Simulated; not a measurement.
# Br6SeCs2, HSE06: a self-consistent calculation at fixed positions

Program: an electronic-structure code (development build), plane waves with its own PAW datasets. The cell is a known structure type with other elements put in, at an estimated volume. It was generated, and needn't be a real material.

## Input

Lengths are in Å, energies in eV and positions fractional. Keys for the starting density, mixing and convergence are left out.

```yaml
crystal:
  lattice:
    - [0.0, 5.403749, 5.403749]
    - [5.403749, 0.0, 5.403749]
    - [5.403749, 5.403749, 0.0]
  atoms:
    - { symbol: Br, position: [0.7514, 0.2486, 0.2486] }
    - { symbol: Br, position: [0.2486, 0.7514, 0.2486] }
    - { symbol: Br, position: [0.2486, 0.7514, 0.7514] }
    - { symbol: Br, position: [0.7514, 0.2486, 0.7514] }
    - { symbol: Br, position: [0.2486, 0.2486, 0.7514] }
    - { symbol: Br, position: [0.7514, 0.7514, 0.2486] }
    - { symbol: Se, position: [0.0, 0.0, 0.0] }
    - { symbol: Cs, position: [0.25, 0.25, 0.25] }
    - { symbol: Cs, position: [0.75, 0.75, 0.75] }
kpoints:
  mp_grid: { grid: [2, 2, 2], shift: [0, 0, 0] }
magnetization:
  spin_polarized: false
scf:
  occupations: { method: fermi_dirac }
hamiltonian:
  pseudopotentials: { kind: paw }
  xc: hse06
basis:
  ecutwfc: 420
```

## Result

The hybrid ran on the mesh above. Its free energy and density were then corrected to a 3×3×3 mesh, by adding the change that a PBE run showed between the two meshes.

- Free energy: -33540.3689 eV per cell, -3726.7077 eV per atom (its zero depends on the PAW datasets)
- Valence electrons: 76
- k-points at the start of the run: 3
- Spin: not polarised

Electrons near each atom are the smooth valence density's integral over a sphere (radii in Å: Br 1.40, Se 1.40, Cs 1.40). The spheres may overlap, only waves up to 11 Å⁻¹ are summed, and the values aren't ionic charges.

| Atom | Electrons |
|---|---|
| Br 1 | 6.02 |
| Br 2 | 6.02 |
| Br 3 | 6.02 |
| Br 4 | 6.02 |
| Br 5 | 6.02 |
| Br 6 | 6.02 |
| Se 7 | 14.49 |
| Cs 8 | 6.67 |
| Cs 9 | 6.67 |

Long-wave Fourier components of the smooth valence density, as its integral over the cell times exp(-iG·r), in electrons:

| h k l | d, Å | Re | Im |
|---|---|---|---|
| 1 1 1 | 6.240 | 14.5 | 0.00 |
| 0 0 1 | 6.240 | 14.5 | 0.00 |
| 0 1 0 | 6.240 | 14.5 | 0.00 |
| 1 0 0 | 6.240 | 14.5 | 0.00 |
| 0 1 1 | 5.404 | 12.1 | 0.00 |
| 1 0 1 | 5.404 | 12.1 | 0.00 |
| 1 1 0 | 5.404 | 12.1 | 0.00 |
| 1 1 2 | 3.821 | 12.6 | 0.00 |
| 1 -1 0 | 3.821 | 12.6 | 0.00 |
| 1 2 1 | 3.821 | 12.6 | 0.00 |
| 2 1 1 | 3.821 | 12.6 | 0.00 |
| 0 1 -1 | 3.821 | 12.6 | 0.00 |
| 1 0 -1 | 3.821 | 12.6 | 0.00 |
| 1 2 2 | 3.259 | 11.1 | 0.00 |

This state isn't known to be the ground state.
